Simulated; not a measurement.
# Pt2Ba2Rb2Pd2Si4, a composed functional: a self-consistent calculation at fixed positions

Program: an electronic-structure code (development build), plane waves with its own PAW datasets. The cell is a stack of two films. It was generated, and needn't be a real material.

## Input

Lengths are in Å, energies in eV and positions fractional. Keys for the starting density, mixing and convergence are left out.

```yaml
crystal:
  lattice:
    - [4.800264, 0.002807, -0.039718]
    - [2.403959, 6.524739, 0.05485]
    - [-0.080888, 0.111567, 10.028666]
  atoms:
    - { symbol: Pt, position: [0.259988, 0.1682, 0.252642] }
    - { symbol: Pt, position: [0.142874, 0.475151, 0.069627] }
    - { symbol: Ba, position: [0.623559, 0.452828, 0.261409] }
    - { symbol: Ba, position: [0.902608, 0.906879, 0.249701] }
    - { symbol: Rb, position: [0.236844, 0.211761, 0.595007] }
    - { symbol: Rb, position: [0.700982, 0.421499, 0.880558] }
    - { symbol: Pd, position: [0.996937, 0.841057, 0.606857] }
    - { symbol: Pd, position: [0.931953, 0.850404, 0.879143] }
    - { symbol: Si, position: [0.095005, 0.605045, 0.750908] }
    - { symbol: Si, position: [0.865094, 0.089586, 0.463319] }
    - { symbol: Si, position: [0.848568, 0.072599, 0.749176] }
    - { symbol: Si, position: [0.140167, 0.565591, 0.461097] }
kpoints:
  mp_grid: { grid: [4, 3, 2], shift: [0.0, 0.5, 0.0] }
magnetization:
  spin_polarized: false
scf:
  occupations: { method: fermi_dirac, width: 0.0583 }
  lower_state_search: "off"
hamiltonian:
  pseudopotentials: { kind: paw }
  xc: { exchange: pbe, correlation: pbe }
basis:
  ecutwfc: 420
```

## Result

- Free energy: -59958.5681 eV per cell, -4996.5473 eV per atom (its zero depends on the PAW datasets)
- Energy extrapolated to zero smearing: -59958.5276 eV per cell
- Valence electrons: 126
- k-points at the start of the run: 14
- Spin: not polarised

Electrons near each atom are the smooth valence density's integral over a sphere (radii in Å: Pt 1.40, Ba 1.40, Rb 1.40, Pd 1.40, Si 1.40). The spheres may overlap, only waves up to 11 Å⁻¹ are summed, and the values aren't ionic charges.

| Atom | Electrons |
|---|---|
| Pt 1 | 16.97 |
| Pt 2 | 16.92 |
| Ba 3 | 7.53 |
| Ba 4 | 7.61 |
| Rb 5 | 7.70 |
| Rb 6 | 7.63 |
| Pd 7 | 18.13 |
| Pd 8 | 17.79 |
| Si 9 | 4.08 |
| Si 10 | 3.71 |
| Si 11 | 4.68 |
| Si 12 | 3.21 |

Long-wave Fourier components of the smooth valence density, as its integral over the cell times exp(-iG·r), in electrons:

| h k l | d, Å | Re | Im |
|---|---|---|---|
| 0 0 1 | 10.026 | 5.91 | -3.93 |
| 0 1 0 | 6.522 | 4.86 | 1.73 |
| 0 1 1 | 5.524 | -43.3 | 9.15 |
| 0 1 -1 | 5.412 | 5.21 | -7.96 |
| 0 0 2 | 5.013 | -11.7 | -6.83 |
| 1 1 0 | 4.507 | -3.92 | 33.0 |
| 1 0 0 | 4.502 | 41.5 | -11.4 |
| 1 0 -1 | 4.143 | 18.8 | -12.7 |
| 1 1 -1 | 4.122 | 7.98 | -11.7 |
| 1 1 1 | 4.099 | -22.0 | 22.5 |
| 1 0 1 | 4.072 | -14.5 | 18.2 |
| 0 1 2 | 4.019 | -15.7 | 14.0 |
| 0 1 -2 | 3.932 | -9.51 | 5.12 |
| 1 0 -2 | 3.389 | 29.2 | 7.14 |

This state isn't known to be the ground state.
